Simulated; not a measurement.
# O7In2Ge2, PBE: a self-consistent calculation at fixed positions

Program: an electronic-structure code (development build), plane waves with its own PAW datasets. The cell matches entry 1530944 of the Crystallography Open Database, at 1.035 times its volume per atom.

## Input

Lengths are in Å, energies in eV and positions fractional. Keys for the starting density, mixing and convergence are left out.

```yaml
crystal:
  lattice:
    - [-3.333405, 0.0, 4.410818]
    - [1.032748, -4.858678, 0.0]
    - [3.333405, 0.0, 4.410818]
  atoms:
    - { symbol: O, position: [0.0, 0.0, 0.0] }
    - { symbol: O, position: [0.59, 0.782, 0.41] }
    - { symbol: O, position: [0.41, 0.218, 0.59] }
    - { symbol: O, position: [0.922, 0.289, 0.402] }
    - { symbol: O, position: [0.402, 0.711, 0.922] }
    - { symbol: O, position: [0.078, 0.711, 0.598] }
    - { symbol: O, position: [0.598, 0.289, 0.078] }
    - { symbol: In, position: [0.307, 0.5, 0.307] }
    - { symbol: In, position: [0.693, 0.5, 0.693] }
    - { symbol: Ge, position: [0.768, 0.092, 0.232] }
    - { symbol: Ge, position: [0.232, 0.908, 0.768] }
kpoints:
  mp_grid: { grid: [4, 4, 4], shift: [0.5, 0.0, 0.5] }
magnetization:
  spin_polarized: false
scf:
  occupations: { method: fermi_dirac }
  lower_state_search: "off"
hamiltonian:
  pseudopotentials: { kind: paw }
  xc: pbe
basis:
  ecutwfc: 420
```

## Result

- Free energy: -23757.6816 eV per cell, -2159.7892 eV per atom (its zero depends on the PAW datasets)
- Energy extrapolated to zero smearing: -23757.6816 eV per cell
- Valence electrons: 96
- k-points at the start of the run: 22
- Spin: not polarised

Electrons near each atom are the smooth valence density's integral over a sphere (radii in Å: O 0.95, In 1.40, Ge 1.40). The spheres may overlap, only waves up to 11 Å⁻¹ are summed, and the values aren't ionic charges.

| Atom | Electrons |
|---|---|
| O 1 | 5.93 |
| O 2 | 5.79 |
| O 3 | 5.79 |
| O 4 | 5.78 |
| O 5 | 5.78 |
| O 6 | 5.78 |
| O 7 | 5.78 |
| In 8 | 11.51 |
| In 9 | 11.51 |
| Ge 10 | 15.26 |
| Ge 11 | 15.26 |

Long-wave Fourier components of the smooth valence density, as its integral over the cell times exp(-iG·r), in electrons:

| h k l | d, Å | Re | Im |
|---|---|---|---|
| 0 0 1 | 5.244 | -7.67 | 0.00 |
| 1 0 0 | 5.244 | -7.67 | 0.00 |
| 0 1 0 | 4.859 | 1.64 | 0.00 |
| 1 0 1 | 4.411 | 14.4 | 0.00 |
| 0 1 1 | 3.904 | -5.06 | 0.00 |
| 1 -1 0 | 3.904 | -5.06 | 0.00 |
| 0 1 -1 | 3.300 | 26.0 | 0.00 |
| 1 1 0 | 3.300 | 26.0 | 0.00 |
| 1 1 1 | 3.266 | 37.3 | 0.00 |
| 1 -1 1 | 3.266 | 37.3 | 0.00 |
| 1 0 -1 | 3.261 | -13.4 | 0.00 |
| 1 -1 -1 | 3.013 | -33.3 | 0.00 |
| 1 0 2 | 2.681 | 10.1 | 0.00 |
| 2 0 1 | 2.681 | 10.1 | 0.00 |

This state isn't known to be the ground state.
